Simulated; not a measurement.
# I2Pb, a composed functional: a self-consistent calculation at fixed positions

Program: an electronic-structure code (development build), plane waves with its own PAW datasets. The system is an isolated atom, molecule or cluster in a periodic box.

## Input

Lengths are in Å, energies in eV and positions fractional. Keys for the starting density, mixing and convergence are left out.

```yaml
crystal:
  lattice:
    - [18.964009, 0.0, 0.0]
    - [0.0, 18.964009, 0.0]
    - [0.0, 0.0, 18.964009]
  atoms:
    - { symbol: I, position: [0.5, 0.5, 0.5] }
    - { symbol: Pb, position: [0.487449113, 0.499385078, 0.358430274] }
    - { symbol: I, position: [0.580029447, 0.497294345, 0.250658726] }
kpoints:
  mp_grid: { grid: [1, 1, 1], shift: [0.0, 0.0, 0.0] }
magnetization:
  spin_polarized: false
scf:
  occupations: { method: fermi_dirac }
  lower_state_search: "off"
hamiltonian:
  pseudopotentials: { kind: paw }
  xc: { exchange: pbe, correlation: vwn5 }
basis:
  ecutwfc: 420
```

## Result

- Free energy: -27154.1182 eV per cell, -9051.3727 eV per atom (its zero depends on the PAW datasets)
- Energy extrapolated to zero smearing: -27154.1181 eV per cell
- Valence electrons: 48
- k-points at the start of the run: 1
- Spin: not polarised

Electrons near each atom are the smooth valence density's integral over a sphere (radii in Å: I 1.40, Pb 1.40). The spheres may overlap, only waves up to 11 Å⁻¹ are summed, and the values aren't ionic charges.

| Atom | Electrons |
|---|---|
| I 1 | 15.12 |
| Pb 2 | 11.99 |
| I 3 | 15.12 |

Long-wave Fourier components of the smooth valence density, as its integral over the cell times exp(-iG·r), in electrons:

| h k l | d, Å | Re | Im |
|---|---|---|---|
| 0 0 1 | 18.964 | -25.4 | -27.3 |
| 0 1 0 | 18.964 | -47.2 | -0.34 |
| 1 0 0 | 18.964 | -45.1 | 7.10 |
| 0 1 1 | 13.410 | 24.7 | 26.9 |
| 0 1 -1 | 13.410 | 25.3 | -26.8 |
| 1 0 1 | 13.410 | 32.2 | 25.4 |
| 1 0 -1 | 13.410 | 17.7 | -24.1 |
| 1 1 0 | 13.410 | 44.4 | -6.68 |
| 1 -1 0 | 13.410 | 44.2 | -7.28 |
| 1 1 1 | 10.949 | -31.4 | -25.1 |
| 1 1 -1 | 10.949 | -17.7 | 23.8 |
| 1 -1 1 | 10.949 | -31.9 | -24.8 |
| 1 -1 -1 | 10.949 | -17.2 | 23.6 |
| 0 0 2 | 9.482 | -2.60 | 12.5 |

This state isn't known to be the ground state.
